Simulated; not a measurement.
# Se4Re2, r2SCAN: a self-consistent calculation at fixed positions

Program: an electronic-structure code (development build), plane waves with its own PAW datasets. The cell is a known structure type with other elements put in, at an estimated volume. It was generated, and needn't be a real material.

## Input

Lengths are in Å, energies in eV and positions fractional. Keys for the starting density, mixing and convergence are left out.

```yaml
crystal:
  lattice:
    - [0.0, 6.33330984, 0.0]
    - [-1.82826992, 3.16665492, 5.01652076]
    - [1.82826992, 3.16665492, 5.01652076]
  atoms:
    - { symbol: Se, position: [0.20835, 0.12505, 0.12495] }
    - { symbol: Se, position: [0.70835, 0.62505, 0.62495] }
    - { symbol: Se, position: [0.29165, 0.37495, 0.37505] }
    - { symbol: Se, position: [0.79165, 0.87495, 0.87505] }
    - { symbol: Re, position: [0.0, 0.0, 0.0], spin: 2.0 }
    - { symbol: Re, position: [0.5, 0.5, 0.5], spin: 2.0 }
kpoints:
  mp_grid: { grid: [4, 5, 5], shift: [0.5, 0.5, 0.5] }
magnetization:
  spin_polarized: true
scf:
  occupations: { method: fermi_dirac }
hamiltonian:
  pseudopotentials: { kind: paw }
  xc: r2scan
basis:
  ecutwfc: 500
```

## Result

- Free energy: -43673.3055 eV per cell, -7278.8843 eV per atom (its zero depends on the PAW datasets)
- Energy extrapolated to zero smearing: -43673.2290 eV per cell
- Valence electrons: 94
- k-points at the start of the run: 50
- Spin: collinear
- Total spin moment of the cell: about 3.7 μB

Electrons near each atom are the smooth valence density's integral over a sphere (radii in Å: Se 1.40, Re 1.40). The spheres may overlap, only waves up to 11 Å⁻¹ are summed, and the values aren't ionic charges. The spin moments are the program's own, from other spheres that don't overlap.

| Atom | Electrons | Spin moment, μB |
|---|---|---|
| Se 1 | 15.36 | 0.03 |
| Se 2 | 15.36 | 0.03 |
| Se 3 | 15.36 | 0.03 |
| Se 4 | 15.36 | 0.03 |
| Re 5 | 13.91 | 1.27 |
| Re 6 | 13.91 | 1.27 |

Long-wave Fourier components of the smooth valence density, as its integral over the cell times exp(-iG·r), in electrons:

| h k l | d, Å | Re | Im |
|---|---|---|---|
| 0 1 1 | 5.016 | 23.6 | 0.00 |
| 1 0 1 | 3.167 | -5.07 | 0.00 |
| 1 1 0 | 3.167 | -5.10 | 0.00 |
| 2 1 1 | 3.167 | -5.07 | 0.00 |
| 1 0 -1 | 2.678 | 49.2 | 0.00 |
| 1 1 2 | 2.678 | -20.5 | 0.00 |
| 1 2 1 | 2.678 | -20.5 | 0.00 |
| 1 -1 0 | 2.678 | 49.2 | 0.00 |
| 2 0 0 | 2.678 | -20.5 | 0.00 |
| 2 2 2 | 2.678 | 49.3 | 0.00 |
| 0 2 2 | 2.508 | -25.0 | 0.00 |
| 1 2 3 | 1.966 | 24.1 | 0.00 |
| 1 3 2 | 1.966 | 24.1 | 0.00 |
| 1 -2 -1 | 1.966 | 24.2 | 0.00 |

This state isn't known to be the ground state.
